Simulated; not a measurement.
# PbF5, r2SCAN: a self-consistent calculation at fixed positions

Program: an electronic-structure code (development build), plane waves with its own PAW datasets. The system is an isolated atom, molecule or cluster in a periodic box.

## Input

Lengths are in Å, energies in eV and positions fractional. Keys for the starting density, mixing and convergence are left out.

```yaml
crystal:
  lattice:
    - [14.574698, 0.0, 0.0]
    - [0.0, 14.574698, 0.0]
    - [0.0, 0.0, 14.574698]
  atoms:
    - { symbol: Pb, position: [0.5, 0.5, 0.5] }
    - { symbol: F, position: [0.636556035, 0.5, 0.5] }
    - { symbol: F, position: [0.431721983, 0.618260995, 0.5] }
    - { symbol: F, position: [0.431721983, 0.381739005, 0.5] }
    - { symbol: F, position: [0.5, 0.5, 0.636556035] }
    - { symbol: F, position: [0.5, 0.5, 0.363443965] }
kpoints:
  mp_grid: { grid: [1, 1, 1], shift: [0.0, 0.0, 0.0] }
magnetization:
  spin_polarized: false
scf:
  occupations: { method: fermi_dirac, width: 0.076 }
  lower_state_search: "off"
hamiltonian:
  pseudopotentials: { kind: paw }
  xc: r2scan
total_charge: 1
basis:
  ecutwfc: 500
```

## Result

- Free energy: -15950.3507 eV per cell, -2658.3918 eV per atom (its zero depends on the PAW datasets)
- Energy extrapolated to zero smearing: -15950.1745 eV per cell
- Valence electrons: 48
- k-points at the start of the run: 1
- Spin: not polarised

Electrons near each atom are the smooth valence density's integral over a sphere (radii in Å: Pb 1.40, F 0.96). The spheres may overlap, only waves up to 11 Å⁻¹ are summed, and the values aren't ionic charges.

| Atom | Electrons |
|---|---|
| Pb 1 | 12.38 |
| F 2 | 6.54 |
| F 3 | 6.54 |
| F 4 | 6.54 |
| F 5 | 6.52 |
| F 6 | 6.52 |

Long-wave Fourier components of the smooth valence density, as its integral over the cell times exp(-iG·r), in electrons:

| h k l | d, Å | Re | Im |
|---|---|---|---|
| 0 0 1 | 14.575 | -42.4 | 0.00 |
| 0 1 0 | 14.575 | -43.6 | 0.00 |
| 1 0 0 | 14.575 | -43.6 | -0.52 |
| 0 1 1 | 10.306 | 38.1 | 0.00 |
| 0 1 -1 | 10.306 | 38.1 | 0.00 |
| 1 0 1 | 10.306 | 38.1 | 0.52 |
| 1 0 -1 | 10.306 | 38.1 | 0.52 |
| 1 1 0 | 10.306 | 39.6 | -0.99 |
| 1 -1 0 | 10.306 | 39.6 | -0.99 |
| 1 1 1 | 8.415 | -34.3 | 0.98 |
| 1 1 -1 | 8.415 | -34.3 | 0.98 |
| 1 -1 1 | 8.415 | -34.3 | 0.98 |
| 1 -1 -1 | 8.415 | -34.3 | 0.98 |
| 0 0 2 | 7.287 | 29.7 | 0.00 |

This state isn't known to be the ground state.
